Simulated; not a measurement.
# Cu2F8Na4, r2SCAN: a self-consistent calculation at fixed positions

Program: an electronic-structure code (development build), plane waves with its own PAW datasets. The cell is a slab in vacuum. It was generated, and needn't be a real material.

## Input

Lengths are in Å, energies in eV and positions fractional. Keys for the starting density, mixing and convergence are left out.

```yaml
crystal:
  lattice:
    - [9.304886, 0.0, 0.0]
    - [-0.155463, 5.664247, 0.0]
    - [0.0, 0.0, 18.9342825]
  atoms:
    - { symbol: Cu, position: [0.998569, 0.985268, 0.54897261] }
    - { symbol: Cu, position: [0.496088, 0.477974, 0.54828542] }
    - { symbol: F, position: [0.453795, 0.264584, 0.47411394] }
    - { symbol: F, position: [0.944194, 0.226181, 0.4508032] }
    - { symbol: F, position: [0.547716, 0.722901, 0.44892116] }
    - { symbol: F, position: [0.047043, 0.755339, 0.47279561] }
    - { symbol: Na, position: [0.182621, 0.420935, 0.4659871] }
    - { symbol: Na, position: [0.680488, 0.067236, 0.45720151] }
    - { symbol: Na, position: [0.814965, 0.571924, 0.45734122] }
    - { symbol: Na, position: [0.315023, 0.913941, 0.46477925] }
    - { symbol: F, position: [0.18421, 0.113753, 0.55107884] }
    - { symbol: F, position: [0.684118, 0.351642, 0.54713199] }
    - { symbol: F, position: [0.804743, 0.8564, 0.54586159] }
    - { symbol: F, position: [0.308581, 0.603313, 0.54928615] }
kpoints:
  mp_grid: { grid: [2, 3, 1], shift: [0.0, 0.5, 0.0] }
magnetization:
  spin_polarized: false
scf:
  occupations: { method: fermi_dirac }
  lower_state_search: "off"
hamiltonian:
  pseudopotentials: { kind: paw }
  xc: r2scan
efield:
  axis: 3
  dipole_correction: true
  amplitude: -0.111
basis:
  ecutwfc: 500
```

## Result

- Free energy: -25700.4531 eV per cell, -1835.7467 eV per atom (its zero depends on the PAW datasets)
- Energy extrapolated to zero smearing: -25700.3117 eV per cell
- Valence electrons: 130
- k-points at the start of the run: 4
- Spin: not polarised

Electrons near each atom are the smooth valence density's integral over a sphere (radii in Å: Cu 1.40, F 0.96, Na 1.40). The spheres may overlap, only waves up to 11 Å⁻¹ are summed, and the values aren't ionic charges.

| Atom | Electrons |
|---|---|
| Cu 1 | 18.53 |
| Cu 2 | 18.63 |
| F 3 | 6.71 |
| F 4 | 6.68 |
| F 5 | 6.68 |
| F 6 | 6.70 |
| Na 7 | 8.29 |
| Na 8 | 8.26 |
| Na 9 | 8.25 |
| Na 10 | 8.23 |
| F 11 | 6.71 |
| F 12 | 6.69 |
| F 13 | 6.69 |
| F 14 | 6.70 |

Long-wave Fourier components of the smooth valence density, as the integral over the cell of the density times exp(-iG·r), in electrons:

| h k l | d, Å | Re | Im |
|---|---|---|---|
| 0 0 1 | 18.934 | -124 | 4.65 |
| 0 0 2 | 9.467 | 107 | -8.29 |
| 1 0 0 | 9.301 | -0.37 | 0.24 |
| 1 0 1 | 8.348 | 2.19 | 0.17 |
| 1 0 -1 | 8.348 | -1.48 | -0.15 |
| 1 0 2 | 6.635 | -3.58 | -0.99 |
| 1 0 -2 | 6.635 | 2.95 | -0.46 |
| 0 0 3 | 6.311 | -82.1 | 10.1 |
| 0 1 0 | 5.664 | -0.62 | -0.70 |
| 0 1 1 | 5.427 | 1.38 | 0.82 |
| 0 1 -1 | 5.427 | -0.09 | 0.51 |
| 1 0 3 | 5.223 | 4.22 | 2.05 |
| 1 0 -3 | 5.223 | -3.69 | 1.50 |
| 1 -1 0 | 4.898 | 31.5 | -2.86 |

This state isn't known to be the ground state.
